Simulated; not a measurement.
# K4P4NaIn2, r2SCAN: a self-consistent calculation at fixed positions

Program: an electronic-structure code (development build), plane waves with its own PAW datasets. The cell is a crystal's, with a point defect. It was generated, and needn't be a real material.

## Input

Lengths are in Å, energies in eV and positions fractional. Keys for the starting density, mixing and convergence are left out.

```yaml
crystal:
  lattice:
    - [0.107489, 0.078014, 6.378347]
    - [6.759843, 0.148287, 0.10784]
    - [3.492287, 7.63145, -3.047578]
  atoms:
    - { symbol: K, position: [0.797417, 0.378662, 0.647788] }
    - { symbol: K, position: [0.180435, 0.562163, 0.415148] }
    - { symbol: K, position: [0.682491, 0.050933, 0.358614] }
    - { symbol: K, position: [0.358562, 0.918666, 0.650781] }
    - { symbol: P, position: [0.612897, 0.639032, 0.210237] }
    - { symbol: P, position: [0.360812, 0.421989, 0.770971] }
    - { symbol: P, position: [0.87544, 0.845773, 0.751353] }
    - { symbol: P, position: [0.080417, 0.199441, 0.191665] }
    - { symbol: Na, position: [0.273194, 0.965874, 0.052569] }
    - { symbol: In, position: [0.728486, 0.505436, 0.987506] }
    - { symbol: In, position: [0.247876, 0.558201, 0.975957] }
kpoints:
  mp_grid: { grid: [3, 3, 3], shift: [0.0, 0.0, 0.0] }
magnetization:
  spin_polarized: false
scf:
  occupations: { method: fermi_dirac }
  lower_state_search: "off"
hamiltonian:
  pseudopotentials: { kind: paw }
  xc: r2scan
basis:
  ecutwfc: 500
```

## Result

- Free energy: -21922.1711 eV per cell, -1992.9246 eV per atom (its zero depends on the PAW datasets)
- Energy extrapolated to zero smearing: -21922.0600 eV per cell
- Valence electrons: 91
- k-points at the start of the run: 14
- Spin: not polarised

Electrons near each atom are the smooth valence density's integral over a sphere (radii in Å: K 1.40, P 1.39, Na 1.40, In 1.40). The spheres may overlap, only waves up to 11 Å⁻¹ are summed, and the values aren't ionic charges.

| Atom | Electrons |
|---|---|
| K 1 | 7.84 |
| K 2 | 7.88 |
| K 3 | 7.86 |
| K 4 | 7.88 |
| P 5 | 4.28 |
| P 6 | 4.39 |
| P 7 | 4.32 |
| P 8 | 4.30 |
| Na 9 | 8.34 |
| In 10 | 11.41 |
| In 11 | 11.43 |

Long-wave Fourier components of the smooth valence density, as its integral over the cell times exp(-iG·r), in electrons:

| h k l | d, Å | Re | Im |
|---|---|---|---|
| 0 0 1 | 7.589 | 13.3 | 2.97 |
| 0 1 1 | 6.271 | -15.0 | -0.88 |
| 0 1 0 | 6.073 | -14.8 | 5.73 |
| 1 0 0 | 5.926 | -4.15 | -6.21 |
| 1 0 -1 | 5.830 | -1.59 | -6.28 |
| 1 1 0 | 4.711 | 5.31 | -7.47 |
| 1 -1 -1 | 4.563 | 2.00 | -7.41 |
| 0 1 2 | 4.136 | -16.2 | -3.41 |
| 1 1 1 | 4.090 | 6.88 | -8.21 |
| 1 0 1 | 4.008 | -1.83 | -7.50 |
| 0 1 -1 | 3.968 | -9.46 | 9.52 |
| 1 -1 -2 | 3.933 | 5.79 | -7.22 |
| 1 1 -1 | 3.921 | 0.85 | -14.1 |
| 1 0 -2 | 3.920 | 2.52 | -11.1 |

This state isn't known to be the ground state.
